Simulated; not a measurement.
# Ca4Au4Pb2, r2SCAN: a self-consistent calculation at fixed positions

Program: an electronic-structure code (development build), plane waves with its own PAW datasets. The cell is strained, with displaced atoms. It was generated, and needn't be a real material.

## Input

Lengths are in Å, energies in eV and positions fractional. Keys for the starting density, mixing and convergence are left out.

```yaml
crystal:
  lattice:
    - [8.376062, -0.079084, 0.022631]
    - [-0.079084, 8.271597, -0.037405]
    - [0.01077, -0.017801, 3.91985]
  atoms:
    - { symbol: Ca, position: [0.118932, 0.717375, 0.489657] }
    - { symbol: Ca, position: [0.353991, 0.16538, 0.587282] }
    - { symbol: Ca, position: [0.796125, 0.331777, 0.490192] }
    - { symbol: Ca, position: [0.646536, 0.816414, 0.513922] }
    - { symbol: Au, position: [0.619216, 0.121369, 0.028026] }
    - { symbol: Au, position: [0.88438, 0.650069, 0.013433] }
    - { symbol: Au, position: [0.375896, 0.8667, 0.017473] }
    - { symbol: Au, position: [0.124779, 0.372835, 0.875534] }
    - { symbol: Pb, position: [0.989903, 0.012535, 0.080341] }
    - { symbol: Pb, position: [0.534833, 0.496748, 0.103914] }
kpoints:
  mp_grid: { grid: [2, 2, 5], shift: [0.0, 0.5, 0.5] }
magnetization:
  spin_polarized: false
scf:
  occupations: { method: fermi_dirac }
  lower_state_search: "off"
hamiltonian:
  pseudopotentials: { kind: paw }
  xc: r2scan
basis:
  ecutwfc: 500
```

## Result

- Free energy: -83788.7573 eV per cell, -8378.8757 eV per atom (its zero depends on the PAW datasets)
- Energy extrapolated to zero smearing: -83788.7036 eV per cell
- Valence electrons: 144
- k-points at the start of the run: 10
- Spin: not polarised

Electrons near each atom are the smooth valence density's integral over a sphere (radii in Å: Ca 1.40, Au 1.40, Pb 1.40). The spheres may overlap, only waves up to 11 Å⁻¹ are summed, and the values aren't ionic charges.

| Atom | Electrons |
|---|---|
| Ca 1 | 8.46 |
| Ca 2 | 8.43 |
| Ca 3 | 8.41 |
| Ca 4 | 8.41 |
| Au 5 | 17.90 |
| Au 6 | 17.89 |
| Au 7 | 17.86 |
| Au 8 | 17.78 |
| Pb 9 | 12.00 |
| Pb 10 | 12.03 |

Long-wave Fourier components of the smooth valence density, as its integral over the cell times exp(-iG·r), in electrons:

| h k l | d, Å | Re | Im |
|---|---|---|---|
| 1 0 0 | 8.375 | -1.24 | 4.95 |
| 0 1 0 | 8.270 | 3.82 | 2.75 |
| 1 -1 0 | 5.941 | -16.2 | -7.30 |
| 1 1 0 | 5.830 | -16.2 | 1.10 |
| 2 0 0 | 4.187 | 12.9 | -6.22 |
| 0 2 0 | 4.135 | -4.31 | 1.83 |
| 0 0 1 | 3.920 | 42.4 | -2.22 |
| 2 -1 0 | 3.765 | 21.9 | 1.14 |
| 1 -2 0 | 3.736 | -25.8 | 2.51 |
| 2 1 0 | 3.708 | -18.4 | 11.1 |
| 1 2 0 | 3.680 | 18.3 | 0.00 |
| 1 0 1 | 3.557 | 10.9 | 8.11 |
| 0 1 -1 | 3.554 | -5.38 | 7.62 |
| 1 0 -1 | 3.543 | -12.7 | -5.60 |

This state isn't known to be the ground state.
